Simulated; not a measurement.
# Ge2Cl5HRb2, r2SCAN: a self-consistent calculation at fixed positions

Program: an electronic-structure code (development build), plane waves with its own PAW datasets. The cell is a crystal's, with a point defect. It was generated, and needn't be a real material.

## Input

Lengths are in Å, energies in eV and positions fractional. Keys for the starting density, mixing and convergence are left out.

```yaml
crystal:
  lattice:
    - [7.933672, -0.092796, -0.023737]
    - [-0.080633, 7.01706, 0.020113]
    - [-1.637191, 0.035083, 5.486137]
  atoms:
    - { symbol: Ge, position: [0.130525, 0.20751, 0.07379] }
    - { symbol: Ge, position: [0.868993, 0.773565, 0.946481] }
    - { symbol: Cl, position: [0.108533, 0.248618, 0.694736] }
    - { symbol: Cl, position: [0.850788, 0.751397, 0.355568] }
    - { symbol: H, position: [0.303268, 0.014068, 0.186303] }
    - { symbol: Cl, position: [0.678802, 0.513362, 0.805386] }
    - { symbol: Cl, position: [0.665946, 0.986463, 0.824584] }
    - { symbol: Cl, position: [0.314955, 0.494781, 0.193046] }
    - { symbol: Rb, position: [0.726401, 0.245664, 0.356511] }
    - { symbol: Rb, position: [0.282998, 0.75889, 0.627319] }
kpoints:
  mp_grid: { grid: [3, 3, 4], shift: [0.5, 0.0, 0.0] }
magnetization:
  spin_polarized: false
scf:
  occupations: { method: gaussian, width: 0.0522 }
  lower_state_search: "off"
hamiltonian:
  pseudopotentials: { kind: paw }
  xc: r2scan
basis:
  ecutwfc: 500
```

## Result

- Free energy: -20607.2037 eV per cell, -2060.7204 eV per atom (its zero depends on the PAW datasets)
- Energy extrapolated to zero smearing: -20607.2037 eV per cell
- Valence electrons: 82
- k-points at the start of the run: 19
- Spin: not polarised

Electrons near each atom are the smooth valence density's integral over a sphere (radii in Å: Ge 1.40, Cl 1.28, H 0.66, Rb 1.40). The spheres may overlap, only waves up to 11 Å⁻¹ are summed, and the values aren't ionic charges.

| Atom | Electrons |
|---|---|
| Ge 1 | 12.83 |
| Ge 2 | 12.84 |
| Cl 3 | 6.31 |
| Cl 4 | 6.22 |
| H 5 | 0.59 |
| Cl 6 | 6.23 |
| Cl 7 | 6.30 |
| Cl 8 | 6.21 |
| Rb 9 | 7.45 |
| Rb 10 | 7.46 |

Long-wave Fourier components of the smooth valence density, as its integral over the cell times exp(-iG·r), in electrons:

| h k l | d, Å | Re | Im |
|---|---|---|---|
| 1 0 0 | 7.594 | 14.8 | 5.64 |
| 0 1 0 | 7.016 | 0.63 | 1.05 |
| 0 0 1 | 5.481 | 14.8 | 3.11 |
| 1 0 -1 | 5.216 | 14.9 | 3.18 |
| 1 -1 0 | 5.207 | 18.1 | 4.50 |
| 1 1 0 | 5.101 | -8.27 | 1.22 |
| 0 1 1 | 4.331 | -6.70 | 2.14 |
| 0 1 -1 | 4.307 | 12.7 | -3.83 |
| 1 -1 -1 | 4.226 | 21.2 | 3.41 |
| 1 1 -1 | 4.147 | -20.7 | 3.26 |
| 1 0 1 | 3.938 | 4.70 | -1.02 |
| 2 0 0 | 3.797 | -20.7 | -3.23 |
| 2 0 -1 | 3.654 | -4.30 | -4.06 |
| 0 2 0 | 3.508 | -23.7 | -1.87 |

This state isn't known to be the ground state.
